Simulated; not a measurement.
# Br3Ge2K2, RPBE: a self-consistent calculation at fixed positions

Program: an electronic-structure code (development build), plane waves with its own PAW datasets. The cell is a known structure type with other elements put in, then strained and with its atoms displaced. It was generated, and needn't be a real material.

## Input

Lengths are in Å, energies in eV and positions fractional. Keys for the starting density, mixing and convergence are left out.

```yaml
crystal:
  lattice:
    - [3.390496, 1.904725, 5.265496]
    - [-3.318287, 1.888749, 5.225923]
    - [0.022269, -3.865981, 5.272011]
  atoms:
    - { symbol: Br, position: [0.996972, 0.984583, 0.508438] }
    - { symbol: Br, position: [0.496375, 0.011276, 0.976768] }
    - { symbol: Br, position: [0.993479, 0.497432, 0.005746] }
    - { symbol: Ge, position: [0.233904, 0.232469, 0.252536] }
    - { symbol: Ge, position: [0.774345, 0.751778, 0.748253] }
    - { symbol: K, position: [0.974233, 0.994582, 0.016253] }
    - { symbol: K, position: [0.514109, 0.498993, 0.51448] }
kpoints:
  mp_grid: { grid: [4, 4, 4], shift: [0.5, 0.0, 0.0] }
magnetization:
  spin_polarized: false
scf:
  occupations: { method: fermi_dirac }
  lower_state_search: "off"
hamiltonian:
  pseudopotentials: { kind: paw }
  xc: rpbe
basis:
  ecutwfc: 420
```

## Result

- Free energy: -20051.1627 eV per cell, -2864.4518 eV per atom (its zero depends on the PAW datasets)
- Energy extrapolated to zero smearing: -20051.1018 eV per cell
- Valence electrons: 67
- k-points at the start of the run: 32
- Spin: not polarised

Electrons near each atom are the smooth valence density's integral over a sphere (radii in Å: Br 1.40, Ge 1.40, K 1.40). The spheres may overlap, only waves up to 11 Å⁻¹ are summed, and the values aren't ionic charges.

| Atom | Electrons |
|---|---|
| Br 1 | 6.59 |
| Br 2 | 6.39 |
| Br 3 | 6.44 |
| Ge 4 | 13.32 |
| Ge 5 | 13.57 |
| K 6 | 7.84 |
| K 7 | 7.82 |

Long-wave Fourier components of the smooth valence density, as its integral over the cell times exp(-iG·r), in electrons:

| h k l | d, Å | Re | Im |
|---|---|---|---|
| 1 0 0 | 5.462 | 8.27 | 1.92 |
| 0 0 1 | 5.428 | 4.83 | 0.78 |
| 0 1 0 | 5.405 | 6.65 | 0.30 |
| 1 1 1 | 5.254 | -19.5 | 0.87 |
| 1 0 1 | 4.697 | -14.9 | -0.77 |
| 0 1 1 | 4.664 | -14.9 | -1.88 |
| 1 1 0 | 4.631 | -14.8 | 0.71 |
| 1 -1 0 | 3.354 | 28.0 | -2.06 |
| 1 0 -1 | 3.341 | 27.8 | 1.43 |
| 0 1 -1 | 3.327 | 27.9 | 0.94 |
| 2 1 1 | 3.270 | 26.4 | -0.20 |
| 1 1 2 | 3.267 | 27.2 | -1.81 |
| 1 2 1 | 3.235 | 26.8 | 0.70 |
| 1 -1 -1 | 2.854 | -9.39 | 1.25 |

This state isn't known to be the ground state.
